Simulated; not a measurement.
# Sb2Li6, r2SCAN: a self-consistent calculation at fixed positions

Program: an electronic-structure code (development build), plane waves with its own PAW datasets. The cell is strained, with displaced atoms. It was generated, and needn't be a real material.

## Input

Lengths are in Å, energies in eV and positions fractional. Keys for the starting density, mixing and convergence are left out.

```yaml
crystal:
  lattice:
    - [4.612069, 0.002506, 0.042536]
    - [-2.303864, 3.981855, -0.056481]
    - [0.075182, -0.071867, 8.260148]
  atoms:
    - { symbol: Sb, position: [0.304513, 0.668809, 0.246407] }
    - { symbol: Sb, position: [0.616781, 0.347954, 0.745616] }
    - { symbol: Li, position: [0.938645, 0.992181, 0.269097] }
    - { symbol: Li, position: [0.024717, 0.969224, 0.739611] }
    - { symbol: Li, position: [0.33629, 0.633759, 0.593937] }
    - { symbol: Li, position: [0.643573, 0.291438, 0.091919] }
    - { symbol: Li, position: [0.321215, 0.635103, 0.905954] }
    - { symbol: Li, position: [0.654217, 0.311833, 0.408473] }
kpoints:
  mp_grid: { grid: [5, 5, 2], shift: [0.0, 0.5, 0.5] }
magnetization:
  spin_polarized: false
scf:
  occupations: { method: fermi_dirac }
  lower_state_search: "off"
hamiltonian:
  pseudopotentials: { kind: paw }
  xc: r2scan
basis:
  ecutwfc: 500
```

## Result

- Free energy: -14234.3752 eV per cell, -1779.2969 eV per atom (its zero depends on the PAW datasets)
- Energy extrapolated to zero smearing: -14234.3751 eV per cell
- Valence electrons: 48
- k-points at the start of the run: 25
- Spin: not polarised

Electrons near each atom are the smooth valence density's integral over a sphere (radii in Å: Sb 1.40, Li 1.40). The spheres may overlap, only waves up to 11 Å⁻¹ are summed, and the values aren't ionic charges.

| Atom | Electrons |
|---|---|
| Sb 1 | 13.30 |
| Sb 2 | 13.35 |
| Li 3 | 2.81 |
| Li 4 | 2.92 |
| Li 5 | 2.69 |
| Li 6 | 2.62 |
| Li 7 | 2.67 |
| Li 8 | 2.66 |

Long-wave Fourier components of the smooth valence density, as its integral over the cell times exp(-iG·r), in electrons:

| h k l | d, Å | Re | Im |
|---|---|---|---|
| 0 0 1 | 8.258 | -0.58 | 0.08 |
| 0 0 2 | 4.129 | -23.4 | -0.91 |
| 1 0 0 | 3.993 | -12.4 | -2.87 |
| 1 -1 0 | 3.989 | -8.43 | -2.20 |
| 0 1 0 | 3.983 | -11.7 | 0.30 |
| 1 -1 1 | 3.627 | 14.8 | 6.54 |
| 0 1 -1 | 3.612 | -13.4 | 2.11 |
| 1 0 1 | 3.605 | -11.9 | -4.46 |
| 1 0 -1 | 3.585 | 11.5 | 3.20 |
| 0 1 1 | 3.563 | 13.1 | -1.41 |
| 1 -1 -1 | 3.557 | -16.0 | -5.60 |
| 1 -1 2 | 2.905 | 1.71 | 2.58 |
| 0 1 -2 | 2.892 | 4.35 | -1.73 |
| 1 0 2 | 2.881 | 4.09 | 2.79 |

This state isn't known to be the ground state.
